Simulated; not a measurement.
# IrSi, a composed functional: a self-consistent calculation at fixed positions

Program: an electronic-structure code (development build), plane waves with its own PAW datasets. The cell is a known structure type with other elements put in, at an estimated volume. It was generated, and needn't be a real material.

## Input

Lengths are in Å, energies in eV and positions fractional. Keys for the starting density, mixing and convergence are left out.

```yaml
crystal:
  lattice:
    - [2.96310494, 0.0, 0.0]
    - [0.0, 2.96310494, 0.0]
    - [0.0, 0.0, 2.96310494]
  atoms:
    - { symbol: Ir, position: [0.5, 0.5, 0.5], spin: 1.0 }
    - { symbol: Si, position: [0.0, 0.0, 0.0] }
kpoints:
  mp_grid: { grid: [6, 6, 6], shift: [0, 0, 0] }
magnetization:
  spin_polarized: true
scf:
  occupations: { method: gaussian, width: 0.1859 }
hamiltonian:
  pseudopotentials: { kind: paw }
  xc:
    exchange: pbe
    correlation: pbe
    exx: [{ coeff: 0.36, omega: 0.553 }, { coeff: 0.094 }]
basis:
  ecutwfc: 420
```

## Result

- Free energy: -12573.9726 eV per cell, -6286.9863 eV per atom (its zero depends on the PAW datasets)
- Energy extrapolated to zero smearing: -12573.9703 eV per cell
- Valence electrons: 21
- k-points at the start of the run: 20
- Spin: collinear
- Total spin moment of the cell: about -0.8 μB

Electrons near each atom are the smooth valence density's integral over a sphere (radii in Å: Ir 1.40, Si 1.40). The spheres may overlap, only waves up to 11 Å⁻¹ are summed, and the values aren't ionic charges. The spin moments are the program's own, from other spheres that don't overlap.

| Atom | Electrons | Spin moment, μB |
|---|---|---|
| Ir 1 | 16.34 | -0.67 |
| Si 2 | 3.86 | -0.04 |

Long-wave Fourier components of the smooth valence density, as the integral over the cell of the density times exp(-iG·r), in electrons:

| h k l | d, Å | Re | Im |
|---|---|---|---|
| 0 0 1 | 2.963 | -8.85 | 0.00 |
| 0 1 0 | 2.963 | -8.85 | 0.00 |
| 1 0 0 | 2.963 | -8.85 | 0.00 |
| 0 1 1 | 2.095 | 6.22 | 0.00 |
| 0 1 -1 | 2.095 | 6.22 | 0.00 |
| 1 0 1 | 2.095 | 6.22 | 0.00 |
| 1 0 -1 | 2.095 | 6.22 | 0.00 |
| 1 1 0 | 2.095 | 6.22 | 0.00 |
| 1 -1 0 | 2.095 | 6.22 | 0.00 |
| 1 1 1 | 1.711 | -4.23 | 0.00 |
| 1 1 -1 | 1.711 | -4.23 | 0.00 |
| 1 -1 1 | 1.711 | -4.23 | 0.00 |
| 1 -1 -1 | 1.711 | -4.23 | 0.00 |
| 0 0 2 | 1.482 | 2.52 | 0.00 |

This state isn't known to be the ground state.
